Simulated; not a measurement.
# Ba3O8P2, a composed functional: a self-consistent calculation at fixed positions

Program: an electronic-structure code (development build), plane waves with its own PAW datasets. The cell matches entry 8103717 of the Crystallography Open Database, at 1.026 times its volume per atom.

## Input

Lengths are in Å, energies in eV and positions fractional. Keys for the starting density, mixing and convergence are left out.

```yaml
crystal:
  lattice:
    - [2.046891, -5.252709, 0.0]
    - [2.046891, -2.227534, -4.757]
    - [5.71628, 5.252709, 0.0]
  atoms:
    - { symbol: Ba, position: [0.416, 0.792, 0.624] }
    - { symbol: Ba, position: [0.584, 0.208, 0.376] }
    - { symbol: O, position: [0.674, 0.663, 0.011] }
    - { symbol: O, position: [0.326, 0.337, 0.989] }
    - { symbol: Ba, position: [0.0, 0.0, 0.0] }
    - { symbol: O, position: [0.027, 0.258, 0.312] }
    - { symbol: O, position: [0.027, 0.715, 0.312] }
    - { symbol: O, position: [0.57, 0.715, 0.312] }
    - { symbol: O, position: [0.973, 0.742, 0.688] }
    - { symbol: O, position: [0.43, 0.285, 0.688] }
    - { symbol: O, position: [0.973, 0.285, 0.688] }
    - { symbol: P, position: [0.824, 0.588, 0.236] }
    - { symbol: P, position: [0.176, 0.412, 0.764] }
kpoints:
  mp_grid: { grid: [4, 4, 3], shift: [0.5, 0.0, 0.5] }
magnetization:
  spin_polarized: false
scf:
  occupations: { method: fermi_dirac, width: 0.0131 }
  lower_state_search: "off"
hamiltonian:
  pseudopotentials: { kind: paw }
  xc:
    exchange: { pbe: { weight: 1.0, kappa: 1.296, mu: 0.2688 } }
    correlation: lyp
basis:
  ecutwfc: 420
```

## Result

- Free energy: -24152.4280 eV per cell, -1857.8791 eV per atom (its zero depends on the PAW datasets)
- Energy extrapolated to zero smearing: -24152.4280 eV per cell
- Valence electrons: 88
- k-points at the start of the run: 16
- Spin: not polarised

Electrons near each atom are the smooth valence density's integral over a sphere (radii in Å: Ba 1.40, O 0.95, P 1.39). The spheres may overlap, only waves up to 11 Å⁻¹ are summed, and the values aren't ionic charges.

| Atom | Electrons |
|---|---|
| Ba 1 | 7.39 |
| Ba 2 | 7.39 |
| O 3 | 5.84 |
| O 4 | 5.84 |
| Ba 5 | 7.35 |
| O 6 | 5.89 |
| O 7 | 5.89 |
| O 8 | 5.89 |
| O 9 | 5.89 |
| O 10 | 5.89 |
| O 11 | 5.89 |
| P 12 | 8.97 |
| P 13 | 8.97 |

Long-wave Fourier components of the smooth valence density, as its integral over the cell times exp(-iG·r), in electrons:

| h k l | d, Å | Re | Im |
|---|---|---|---|
| 0 0 1 | 7.048 | -4.26 | 0.00 |
| 0 1 0 | 4.757 | -6.76 | 0.00 |
| 1 1 0 | 4.757 | -6.76 | 0.00 |
| 1 0 -1 | 4.757 | -6.76 | 0.00 |
| 0 1 1 | 4.432 | 4.82 | 0.00 |
| 1 1 -1 | 4.432 | 4.82 | 0.00 |
| 1 0 0 | 4.432 | 4.82 | 0.00 |
| 0 1 -1 | 3.587 | -6.25 | 0.00 |
| 1 0 -2 | 3.587 | -6.25 | 0.00 |
| 1 1 1 | 3.587 | -6.25 | 0.00 |
| 0 0 2 | 3.524 | -10.8 | 0.00 |
| 0 1 2 | 3.196 | 7.64 | 0.00 |
| 1 1 -2 | 3.196 | 7.64 | 0.00 |
| 1 0 1 | 3.196 | 7.64 | 0.00 |

This state isn't known to be the ground state.
